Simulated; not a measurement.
# O6W2, BLYP: a self-consistent calculation at fixed positions

Program: an electronic-structure code (development build), plane waves with its own PAW datasets. The cell is strained, with displaced atoms. It was generated, and needn't be a real material.

## Input

Lengths are in Å, energies in eV and positions fractional. Keys for the starting density, mixing and convergence are left out.

```yaml
crystal:
  lattice:
    - [5.44845766, 0.01501305, -0.02090406]
    - [0.01501305, 5.42379757, -2.804e-05]
    - [-0.01408523, -1.889e-05, 3.66703307]
  atoms:
    - { symbol: O, position: [0.26777714, 0.25064469, 0.48934767] }
    - { symbol: O, position: [0.73748394, 0.75870599, 0.54253118] }
    - { symbol: W, position: [0.24608534, 0.24424847, 0.93977465] }
    - { symbol: W, position: [0.74130778, 0.76522032, 0.04690393] }
    - { symbol: O, position: [0.01164598, 0.00825166, 0.98969304] }
    - { symbol: O, position: [0.50043087, 0.99457917, 0.0025808] }
    - { symbol: O, position: [0.47897976, 0.50000044, 0.97927439] }
    - { symbol: O, position: [0.00040506, 0.53303948, 0.00390807] }
kpoints:
  mp_grid: { grid: [4, 4, 5], shift: [0.0, 0.5, 0.5] }
magnetization:
  spin_polarized: false
scf:
  occupations: { method: fermi_dirac }
  lower_state_search: "off"
hamiltonian:
  pseudopotentials: { kind: paw }
  xc: blyp
basis:
  ecutwfc: 420
```

## Result

- Free energy: -24236.0607 eV per cell, -3029.5076 eV per atom (its zero depends on the PAW datasets)
- Energy extrapolated to zero smearing: -24236.0606 eV per cell
- Valence electrons: 64
- k-points at the start of the run: 40
- Spin: not polarised

Electrons near each atom are the smooth valence density's integral over a sphere (radii in Å: O 0.95, W 1.40). The spheres may overlap, only waves up to 11 Å⁻¹ are summed, and the values aren't ionic charges.

| Atom | Electrons |
|---|---|
| O 1 | 6.01 |
| O 2 | 5.93 |
| W 3 | 13.98 |
| W 4 | 13.67 |
| O 5 | 5.83 |
| O 6 | 5.87 |
| O 7 | 5.75 |
| O 8 | 5.74 |

Long-wave Fourier components of the smooth valence density, as its integral over the cell times exp(-iG·r), in electrons:

| h k l | d, Å | Re | Im |
|---|---|---|---|
| 1 0 0 | 5.448 | -1.35 | -1.13 |
| 0 1 0 | 5.424 | 1.73 | 1.03 |
| 1 1 0 | 3.854 | -27.7 | 1.23 |
| 1 -1 0 | 3.833 | 27.6 | 1.04 |
| 0 0 1 | 3.667 | 26.1 | 2.46 |
| 1 0 -1 | 3.053 | -2.72 | -0.40 |
| 0 1 1 | 3.038 | 4.11 | 0.84 |
| 0 1 -1 | 3.038 | -2.53 | 1.42 |
| 1 0 1 | 3.031 | 4.06 | -0.82 |
| 2 0 0 | 2.724 | -4.27 | -0.30 |
| 0 2 0 | 2.712 | -4.48 | -0.62 |
| 1 1 -1 | 2.664 | -3.77 | 0.62 |
| 1 -1 -1 | 2.657 | 3.43 | -1.86 |
| 1 1 1 | 2.650 | -3.24 | -0.11 |

This state isn't known to be the ground state.
